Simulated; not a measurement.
# Fe2Ti4O10, PBE +U: a self-consistent calculation at fixed positions

Program: an electronic-structure code (development build), plane waves with its own PAW datasets. The cell matches entry 2002318 of the Crystallography Open Database, at 1.005 times its volume per atom.

## Input

Lengths are in Å, energies in eV and positions fractional. Keys for the starting density, mixing and convergence are left out.

```yaml
crystal:
  lattice:
    - [1.88108431, 4.9140573, 0.0]
    - [1.88108431, -4.9140573, 0.0]
    - [0.0, 0.0, -10.1095761]
  atoms:
    - { symbol: Fe, position: [0.1928, 0.8072, 0.75] }
    - { symbol: Fe, position: [0.8072, 0.1928, 0.25] }
    - { symbol: Ti, position: [0.1342, 0.8658, 0.4345] }
    - { symbol: Ti, position: [0.8658, 0.1342, 0.9345] }
    - { symbol: Ti, position: [0.8658, 0.1342, 0.5655] }
    - { symbol: Ti, position: [0.1342, 0.8658, 0.0655] }
    - { symbol: O, position: [0.7838, 0.2162, 0.75] }
    - { symbol: O, position: [0.2162, 0.7838, 0.25] }
    - { symbol: O, position: [0.0456, 0.9544, 0.8864] }
    - { symbol: O, position: [0.9544, 0.0456, 0.3864] }
    - { symbol: O, position: [0.9544, 0.0456, 0.1136] }
    - { symbol: O, position: [0.0456, 0.9544, 0.6136] }
    - { symbol: O, position: [0.3148, 0.6852, 0.9388] }
    - { symbol: O, position: [0.6852, 0.3148, 0.4388] }
    - { symbol: O, position: [0.6852, 0.3148, 0.0612] }
    - { symbol: O, position: [0.3148, 0.6852, 0.5612] }
kpoints:
  mp_grid: { grid: [5, 5, 2], shift: [0.5, 0.5, 0.5] }
magnetization:
  spin_polarized: true
scf:
  occupations: { method: fermi_dirac }
hamiltonian:
  pseudopotentials: { kind: paw }
  xc: pbe
  hubbard:
    projectors: all-electron-ortho-atomic
    sites:
      - { species: Fe, l: d, u_eff: 1.3 }
      - { species: Ti, l: d, u_eff: 3.6 }
basis:
  ecutwfc: 420
```

## Result

- Free energy: -24636.4358 eV per cell, -1539.7772 eV per atom (its zero depends on the PAW datasets)
- Energy extrapolated to zero smearing: -24636.4267 eV per cell
- Valence electrons: 140
- k-points at the start of the run: 25 (the crystal's symmetry wasn't imposed)
- Spin: collinear
- Total spin moment of the cell: about 0.0 μB

Electrons near each atom are the smooth valence density's integral over a sphere (radii in Å: Fe 1.40, Ti 1.40, O 0.95). The spheres may overlap, only waves up to 11 Å⁻¹ are summed, and the values aren't ionic charges. The spin moments are the program's own, from other spheres that don't overlap.

| Atom | Electrons | Spin moment, μB |
|---|---|---|
| Fe 1 | 15.58 | -3.30 |
| Fe 2 | 15.58 | 3.30 |
| Ti 3 | 11.81 | 0.01 |
| Ti 4 | 11.81 | -0.01 |
| Ti 5 | 11.81 | -0.01 |
| Ti 6 | 11.81 | 0.01 |
| O 7 | 5.75 | -0.08 |
| O 8 | 5.75 | 0.08 |
| O 9 | 5.77 | -0.03 |
| O 10 | 5.77 | 0.03 |
| O 11 | 5.77 | 0.03 |
| O 12 | 5.77 | -0.03 |
| O 13 | 5.78 | -0.03 |
| O 14 | 5.78 | 0.03 |
| O 15 | 5.78 | 0.03 |
| O 16 | 5.78 | -0.03 |

Long-wave Fourier components of the smooth valence density, as its integral over the cell times exp(-iG·r), in electrons:

| h k l | d, Å | Re | Im |
|---|---|---|---|
| 0 0 2 | 5.055 | 6.25 | 0.00 |
| 1 -1 0 | 4.914 | -31.5 | 0.00 |
| 1 -1 1 | 4.420 | 0.63 | 0.00 |
| 1 -1 -1 | 4.420 | -0.63 | 0.00 |
| 1 -1 2 | 3.523 | 17.6 | 0.00 |
| 1 -1 -2 | 3.523 | 17.6 | 0.00 |
| 0 1 0 | 3.514 | 42.8 | 0.00 |
| 1 0 0 | 3.514 | 42.8 | 0.00 |
| 0 1 1 | 3.319 | -13.9 | 0.00 |
| 0 1 -1 | 3.319 | 13.9 | 0.00 |
| 1 0 1 | 3.319 | 13.9 | 0.00 |
| 1 0 -1 | 3.319 | -13.9 | 0.00 |
| 0 1 2 | 2.885 | 0.23 | 0.00 |
| 0 1 -2 | 2.885 | 0.23 | 0.00 |

This state isn't known to be the ground state.
